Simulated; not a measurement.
# CoZn11S12, r2SCAN +U: a self-consistent calculation at fixed positions

Program: an electronic-structure code (development build), plane waves with its own PAW datasets. The cell is a crystal's, with a point defect. It was generated, and needn't be a real material.

## Input

Lengths are in Å, energies in eV and positions fractional. Keys for the starting density, mixing and convergence are left out.

```yaml
crystal:
  lattice:
    - [0.0, 5.47676446, 5.47676446]
    - [5.47676446, 0.0, 5.47676446]
    - [8.21514669, 8.21514669, 0.0]
  atoms:
    - { symbol: Co, position: [0.0, 0.0, 0.0], spin: 4.0 }
    - { symbol: Zn, position: [0.0, 0.0, 0.333333333] }
    - { symbol: Zn, position: [0.0, 0.0, 0.666666667] }
    - { symbol: Zn, position: [0.0, 0.5, 0.0] }
    - { symbol: Zn, position: [0.0, 0.5, 0.333333333] }
    - { symbol: Zn, position: [0.0, 0.5, 0.666666667] }
    - { symbol: Zn, position: [0.5, 0.0, 0.0] }
    - { symbol: Zn, position: [0.5, 0.0, 0.333333333] }
    - { symbol: Zn, position: [0.5, 0.0, 0.666666667] }
    - { symbol: Zn, position: [0.5, 0.5, 0.0] }
    - { symbol: Zn, position: [0.5, 0.5, 0.333333333] }
    - { symbol: Zn, position: [0.5, 0.5, 0.666666667] }
    - { symbol: S, position: [0.125, 0.125, 0.083333333] }
    - { symbol: S, position: [0.125, 0.125, 0.416666667] }
    - { symbol: S, position: [0.125, 0.125, 0.75] }
    - { symbol: S, position: [0.125, 0.625, 0.083333333] }
    - { symbol: S, position: [0.125, 0.625, 0.416666667] }
    - { symbol: S, position: [0.125, 0.625, 0.75] }
    - { symbol: S, position: [0.625, 0.125, 0.083333333] }
    - { symbol: S, position: [0.625, 0.125, 0.416666667] }
    - { symbol: S, position: [0.625, 0.125, 0.75] }
    - { symbol: S, position: [0.625, 0.625, 0.083333333] }
    - { symbol: S, position: [0.625, 0.625, 0.416666667] }
    - { symbol: S, position: [0.625, 0.625, 0.75] }
kpoints:
  mp_grid: { grid: [3, 3, 2], shift: [0.5, 0.5, 0.5] }
magnetization:
  spin_polarized: true
scf:
  occupations: { method: fermi_dirac }
hamiltonian:
  pseudopotentials: { kind: paw }
  xc: r2scan
  hubbard:
    projectors: all-electron-ortho-atomic
    sites: [{ species: Co, l: d, u_eff: 2.09 }]
basis:
  ecutwfc: 500
total_charge: 1
```

## Result

- Free energy: -52610.4522 eV per cell, -2192.1022 eV per atom (its zero depends on the PAW datasets)
- Energy extrapolated to zero smearing: -52610.3606 eV per cell
- Valence electrons: 220
- k-points at the start of the run: 6
- Spin: collinear

Electrons near each atom are the smooth valence density's integral over a sphere (radii in Å: Co 1.39, Zn 1.40, S 1.32). The spheres may overlap, only waves up to 11 Å⁻¹ are summed, and the values aren't ionic charges. The spin moments are the program's own, from other spheres that don't overlap.

| Atom | Electrons | Spin moment, μB |
|---|---|---|
| Co 1 | 16.21 | 2.53 |
| Zn 2 | 11.34 | 0.00 |
| Zn 3 | 11.34 | 0.00 |
| Zn 4 | 11.34 | 0.00 |
| Zn 5 | 11.34 | 0.00 |
| Zn 6 | 11.34 | 0.00 |
| Zn 7 | 11.34 | 0.00 |
| Zn 8 | 11.34 | 0.00 |
| Zn 9 | 11.34 | 0.00 |
| Zn 10 | 11.34 | 0.00 |
| Zn 11 | 11.34 | 0.00 |
| Zn 12 | 11.34 | 0.00 |
| S 13 | 5.40 | 0.00 |
| S 14 | 5.40 | -0.02 |
| S 15 | 5.40 | 0.01 |
| S 16 | 5.40 | 0.00 |
| S 17 | 5.40 | -0.01 |
| S 18 | 5.40 | -0.01 |
| S 19 | 5.40 | 0.00 |
| S 20 | 5.40 | -0.01 |
| S 21 | 5.40 | -0.01 |
| S 22 | 5.40 | -0.02 |
| S 23 | 5.40 | -0.01 |
| S 24 | 5.40 | -0.01 |

Eigenvalues of the Hubbard occupation matrices (spin up; spin down):

- Co 1 3d: 0.99 0.99 0.99 0.99 0.99; 0.13 0.13 0.13 0.99 0.99

Long-wave Fourier components of the smooth valence density, as its integral over the cell times exp(-iG·r), in electrons:

| h k l | d, Å | Re | Im |
|---|---|---|---|
| 0 0 1 | 9.486 | 4.88 | 0.00 |
| 1 1 1 | 6.708 | 4.77 | 0.00 |
| 0 1 0 | 6.324 | 4.74 | 0.01 |
| 0 1 1 | 6.324 | 4.75 | 0.00 |
| 1 0 0 | 6.324 | 4.74 | 0.01 |
| 1 0 1 | 6.324 | 4.75 | 0.00 |
| 1 1 0 | 5.477 | 4.67 | 0.00 |
| 1 1 2 | 5.477 | 4.66 | 0.00 |
| 0 0 2 | 4.743 | 4.56 | 0.01 |
| 0 1 2 | 4.601 | 4.55 | 0.00 |
| 0 1 -1 | 4.601 | 4.54 | 0.00 |
| 1 0 2 | 4.601 | 4.55 | 0.00 |
| 1 0 -1 | 4.601 | 4.54 | 0.00 |
| 1 1 -1 | 3.873 | 4.38 | 0.00 |

This state isn't known to be the ground state.
